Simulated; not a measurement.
# Tl2HgSnSb4, r2SCAN: a self-consistent calculation at fixed positions

Program: an electronic-structure code (development build), plane waves with its own PAW datasets. The cell is a known structure type with other elements put in, at an estimated volume. It was generated, and needn't be a real material.

## Input

Lengths are in Å, energies in eV and positions fractional. Keys for the starting density, mixing and convergence are left out.

```yaml
crystal:
  lattice:
    - [-4.055247, 4.055247, 3.456402]
    - [4.055247, -4.055247, 3.456402]
    - [4.055247, 4.055247, -3.456402]
  atoms:
    - { symbol: Tl, position: [0.5, 0.0, 0.5] }
    - { symbol: Tl, position: [0.0, 0.5, 0.5] }
    - { symbol: Hg, position: [0.5, 0.5, 0.0] }
    - { symbol: Sn, position: [0.0, 0.0, 0.0] }
    - { symbol: Sb, position: [0.42321, 0.42321, 0.36514] }
    - { symbol: Sb, position: [0.57679, 0.94193, 0.0] }
    - { symbol: Sb, position: [0.05807, 0.05807, 0.63486] }
    - { symbol: Sb, position: [0.94193, 0.57679, 0.0] }
kpoints:
  mp_grid: { grid: [4, 4, 3], shift: [0.0, 0.0, 0.5] }
magnetization:
  spin_polarized: false
scf:
  occupations: { method: cold, width: 0.0931 }
  lower_state_search: "off"
hamiltonian:
  pseudopotentials: { kind: paw }
  xc: r2scan
basis:
  ecutwfc: 500
```

## Result

- Free energy: -68777.6807 eV per cell, -8597.2101 eV per atom (its zero depends on the PAW datasets)
- Energy extrapolated to zero smearing: -68777.6793 eV per cell
- Valence electrons: 120
- k-points at the start of the run: 17
- Spin: not polarised

Electrons near each atom are the smooth valence density's integral over a sphere (radii in Å: Tl 1.40, Hg 1.40, Sn 1.40, Sb 1.40). The spheres may overlap, only waves up to 11 Å⁻¹ are summed, and the values aren't ionic charges.

| Atom | Electrons |
|---|---|
| Tl 1 | 11.21 |
| Tl 2 | 11.21 |
| Hg 3 | 18.74 |
| Sn 4 | 12.50 |
| Sb 5 | 13.10 |
| Sb 6 | 13.10 |
| Sb 7 | 13.10 |
| Sb 8 | 13.10 |

Long-wave Fourier components of the smooth valence density, as its integral over the cell times exp(-iG·r), in electrons:

| h k l | d, Å | Re | Im |
|---|---|---|---|
| 0 0 1 | 5.735 | 16.3 | 0.00 |
| 1 -1 0 | 5.735 | 16.3 | 0.00 |
| 0 1 0 | 5.261 | -4.36 | 0.00 |
| 0 1 -1 | 5.261 | -4.35 | 0.00 |
| 1 0 0 | 5.261 | -4.36 | 0.00 |
| 1 0 -1 | 5.261 | -4.35 | 0.00 |
| 1 -1 1 | 4.055 | 14.3 | 0.00 |
| 1 -1 -1 | 4.055 | 14.3 | 0.00 |
| 1 1 -1 | 3.456 | -0.42 | 0.00 |
| 0 1 1 | 3.212 | -5.16 | 25.5 |
| 0 1 -2 | 3.212 | -5.16 | 25.5 |
| 1 0 1 | 3.212 | -5.16 | 25.5 |
| 1 0 -2 | 3.212 | -5.16 | 25.5 |
| 1 -2 0 | 3.212 | -5.16 | 25.5 |

This state isn't known to be the ground state.
